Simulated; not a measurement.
# BO4GeLiAs2La2, PBE: a self-consistent calculation at fixed positions

Program: an electronic-structure code (development build), plane waves with its own PAW datasets. The cell is a stack of two films. It was generated, and needn't be a real material.

## Input

Lengths are in Å, energies in eV and positions fractional. Keys for the starting density, mixing and convergence are left out.

```yaml
crystal:
  lattice:
    - [4.497073, -0.052055, -0.028366]
    - [2.202154, 3.852104, -0.023598]
    - [-0.07079, -0.026368, 11.304374]
  atoms:
    - { symbol: B, position: [0.455847, 0.240741, 0.191501] }
    - { symbol: O, position: [0.609515, 0.270834, 0.068766] }
    - { symbol: O, position: [0.378512, 0.970267, 0.172408] }
    - { symbol: O, position: [0.153065, 0.526782, 0.223699] }
    - { symbol: O, position: [0.704192, 0.17153, 0.294144] }
    - { symbol: Ge, position: [0.134787, 0.873494, 0.281938] }
    - { symbol: Li, position: [0.797649, 0.57056, 0.096069] }
    - { symbol: As, position: [0.725637, 0.133374, 0.594062] }
    - { symbol: As, position: [0.041089, 0.475179, 0.888114] }
    - { symbol: La, position: [0.053802, 0.472585, 0.441106] }
    - { symbol: La, position: [0.385132, 0.809673, 0.740232] }
kpoints:
  mp_grid: { grid: [5, 5, 2], shift: [0.5, 0.0, 0.0] }
magnetization:
  spin_polarized: false
scf:
  occupations: { method: fermi_dirac }
  lower_state_search: "off"
hamiltonian:
  pseudopotentials: { kind: paw }
  xc: pbe
basis:
  ecutwfc: 420
```

## Result

- Free energy: -29142.2769 eV per cell, -2649.2979 eV per atom (its zero depends on the PAW datasets)
- Energy extrapolated to zero smearing: -29142.1655 eV per cell
- Valence electrons: 96
- k-points at the start of the run: 26
- Spin: not polarised

Electrons near each atom are the smooth valence density's integral over a sphere (radii in Å: B 1.15, O 0.95, Ge 1.40, Li 1.40, As 1.40, La 1.40). The spheres may overlap, only waves up to 11 Å⁻¹ are summed, and the values aren't ionic charges.

| Atom | Electrons |
|---|---|
| B 1 | 5.13 |
| O 2 | 5.57 |
| O 3 | 5.88 |
| O 4 | 6.10 |
| O 5 | 5.85 |
| Ge 6 | 14.94 |
| Li 7 | 3.22 |
| As 8 | 14.14 |
| As 9 | 13.81 |
| La 10 | 8.22 |
| La 11 | 8.19 |

Long-wave Fourier components of the smooth valence density, as its integral over the cell times exp(-iG·r), in electrons:

| h k l | d, Å | Re | Im |
|---|---|---|---|
| 0 0 1 | 11.304 | -2.78 | -12.7 |
| 0 0 2 | 5.652 | -16.2 | -1.73 |
| 1 0 0 | 3.930 | 10.6 | -3.28 |
| 0 1 0 | 3.877 | 0.51 | -6.91 |
| 1 1 0 | 3.850 | 3.41 | 12.7 |
| 0 0 3 | 3.768 | -3.02 | 21.4 |
| 1 0 -1 | 3.722 | 9.25 | -5.04 |
| 1 0 1 | 3.702 | -10.4 | -9.31 |
| 0 1 -1 | 3.673 | -15.3 | 9.01 |
| 0 1 1 | 3.662 | -10.3 | -4.84 |
| 1 1 -1 | 3.659 | -17.7 | 2.38 |
| 1 1 1 | 3.630 | -7.51 | -15.5 |
| 1 0 -2 | 3.240 | -12.8 | -4.99 |
| 1 0 2 | 3.214 | 14.2 | 38.6 |

This state isn't known to be the ground state.
